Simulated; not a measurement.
# Fe2O4Ag2, LDA: a self-consistent calculation at fixed positions

Program: an electronic-structure code (development build), plane waves with its own PAW datasets. The cell is strained, with displaced atoms. It was generated, and needn't be a real material.

## Input

Lengths are in Å, energies in eV and positions fractional. Keys for the starting density, mixing and convergence are left out.

```yaml
crystal:
  lattice:
    - [1.493274, 2.574061, -0.001556]
    - [-1.524054, 2.591832, -0.004443]
    - [0.011776, -0.014127, 12.346241]
  atoms:
    - { symbol: Fe, position: [0.990425, 0.043988, 0.008649], spin: 4, spin_axis: [0.00095, -0.00114, 1.0] }
    - { symbol: Fe, position: [0.008082, 0.984915, 0.491849], spin: -4, spin_axis: [0.00095, -0.00114, 1.0] }
    - { symbol: O, position: [0.328399, 0.351693, 0.09446] }
    - { symbol: O, position: [0.663239, 0.667217, 0.583169] }
    - { symbol: O, position: [0.36174, 0.312569, 0.430682] }
    - { symbol: O, position: [0.675802, 0.704081, 0.913812] }
    - { symbol: Ag, position: [0.34079, 0.352598, 0.251334] }
    - { symbol: Ag, position: [0.635113, 0.682975, 0.749189] }
kpoints:
  mp_grid: { grid: [7, 7, 2], shift: [0.0, 0.5, 0.0] }
magnetization:
  noncollinear: true
  spin_orbit: false
scf:
  occupations: { method: fermi_dirac }
hamiltonian:
  pseudopotentials: { kind: paw }
  xc: lda
basis:
  ecutwfc: 420
```

## Result

- Free energy: -25972.7907 eV per cell, -3246.5988 eV per atom (its zero depends on the PAW datasets)
- Energy extrapolated to zero smearing: -25972.6759 eV per cell
- Valence electrons: 94
- k-points at the start of the run: 50
- Spin: spinor wavefunctions
- Total spin moment of the cell: about (0.0, 0.0, -5.1) μB

Electrons near each atom are the smooth valence density's integral over a sphere (radii in Å: Fe 1.40, O 0.95, Ag 1.40). The spheres may overlap, only waves up to 11 Å⁻¹ are summed, and the values aren't ionic charges. The spin moments are the program's own, under a smooth weight round each atom that overlaps its neighbours', so an atom can show some of a neighbour's spin and they needn't add up to the total.

| Atom | Electrons | Spin moment (x, y, z), μB |
|---|---|---|
| Fe 1 | 15.80 | 0.00, 0.00, -3.26 |
| Fe 2 | 16.56 | 0.00, 0.00, -1.08 |
| O 3 | 5.68 | 0.00, 0.00, -0.50 |
| O 4 | 5.57 | 0.00, 0.00, -0.08 |
| O 5 | 5.68 | 0.00, 0.00, -0.22 |
| O 6 | 5.59 | 0.00, 0.00, -0.42 |
| Ag 7 | 18.22 | 0.00, 0.00, -0.04 |
| Ag 8 | 18.18 | 0.00, 0.00, -0.01 |

Long-wave Fourier components of the smooth valence density, as its integral over the cell times exp(-iG·r), in electrons:

| h k l | d, Å | Re | Im |
|---|---|---|---|
| 0 0 1 | 12.346 | -0.77 | -1.43 |
| 0 0 2 | 6.173 | 5.89 | -0.79 |
| 0 0 3 | 4.115 | -2.17 | -3.75 |
| 0 0 4 | 3.087 | 39.4 | 0.82 |
| 0 1 0 | 2.619 | 2.01 | -0.20 |
| 1 0 0 | 2.592 | -0.97 | -0.54 |
| 1 1 0 | 2.583 | 3.64 | -0.49 |
| 0 1 -1 | 2.563 | 25.7 | -4.24 |
| 0 1 1 | 2.560 | -26.0 | -1.34 |
| 1 0 1 | 2.537 | -23.0 | -1.09 |
| 1 0 -1 | 2.536 | 25.0 | 3.32 |
| 1 1 -1 | 2.529 | -27.3 | 0.29 |
| 1 1 1 | 2.527 | 25.7 | -4.72 |
| 0 0 5 | 2.469 | -2.59 | -5.48 |

This state isn't known to be the ground state.
